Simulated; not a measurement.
# NiPt, PBE0: a self-consistent calculation at fixed positions

Program: an electronic-structure code (development build), plane waves with its own PAW datasets. The cell is a known structure type with other elements put in, then strained and with its atoms displaced. It was generated, and needn't be a real material.

## Input

Lengths are in Å, energies in eV and positions fractional. Keys for the starting density, mixing and convergence are left out.

```yaml
crystal:
  lattice:
    - [2.595774, 0.057421, 0.016443]
    - [0.057421, 2.700082, -0.02338]
    - [0.022459, -0.031934, 3.654897]
  atoms:
    - { symbol: Ni, position: [0.017171, 0.927754, 0.05101], spin: 2.0 }
    - { symbol: Pt, position: [0.602042, 0.47888, 0.476413] }
kpoints:
  mp_grid: { grid: [7, 7, 5], shift: [0, 0, 0] }
magnetization:
  spin_polarized: true
scf:
  occupations: { method: gaussian, width: 0.1727 }
hamiltonian:
  pseudopotentials: { kind: paw }
  xc: pbe0
basis:
  ecutwfc: 420
```

## Result

- Free energy: -18359.9999 eV per cell, -9180.0000 eV per atom (its zero depends on the PAW datasets)
- Energy extrapolated to zero smearing: -18359.9996 eV per cell
- Valence electrons: 36
- k-points at the start of the run: 123
- Spin: collinear
- Total spin moment of the cell: about 1.5 μB

Electrons near each atom are the smooth valence density's integral over a sphere (radii in Å: Ni 1.38, Pt 1.40). The spheres may overlap, only waves up to 11 Å⁻¹ are summed, and the values aren't ionic charges. The spin moments are the program's own, from other spheres that don't overlap.

| Atom | Electrons | Spin moment, μB |
|---|---|---|
| Ni 1 | 18.07 | 1.26 |
| Pt 2 | 17.43 | 0.37 |

Long-wave Fourier components of the smooth valence density, as its integral over the cell times exp(-iG·r), in electrons:

| h k l | d, Å | Re | Im |
|---|---|---|---|
| 0 0 1 | 3.654 | 1.42 | -6.55 |
| 0 1 0 | 2.698 | 1.86 | 4.36 |
| 1 0 0 | 2.594 | 5.03 | 4.25 |
| 0 1 -1 | 2.189 | 15.4 | 7.74 |
| 0 1 1 | 2.152 | 17.9 | 3.46 |
| 1 0 1 | 2.128 | 16.2 | -7.91 |
| 1 0 -1 | 2.102 | 15.5 | -2.61 |
| 1 1 0 | 1.912 | 14.6 | 0.54 |
| 1 -1 0 | 1.830 | 12.1 | -8.95 |
| 0 0 2 | 1.827 | 12.8 | -4.26 |
| 1 1 -1 | 1.696 | 3.42 | 8.33 |
| 1 1 1 | 1.692 | 4.72 | 1.82 |
| 1 -1 1 | 1.651 | 2.12 | -4.26 |
| 1 -1 -1 | 1.623 | 5.86 | 1.21 |

This state isn't known to be the ground state.
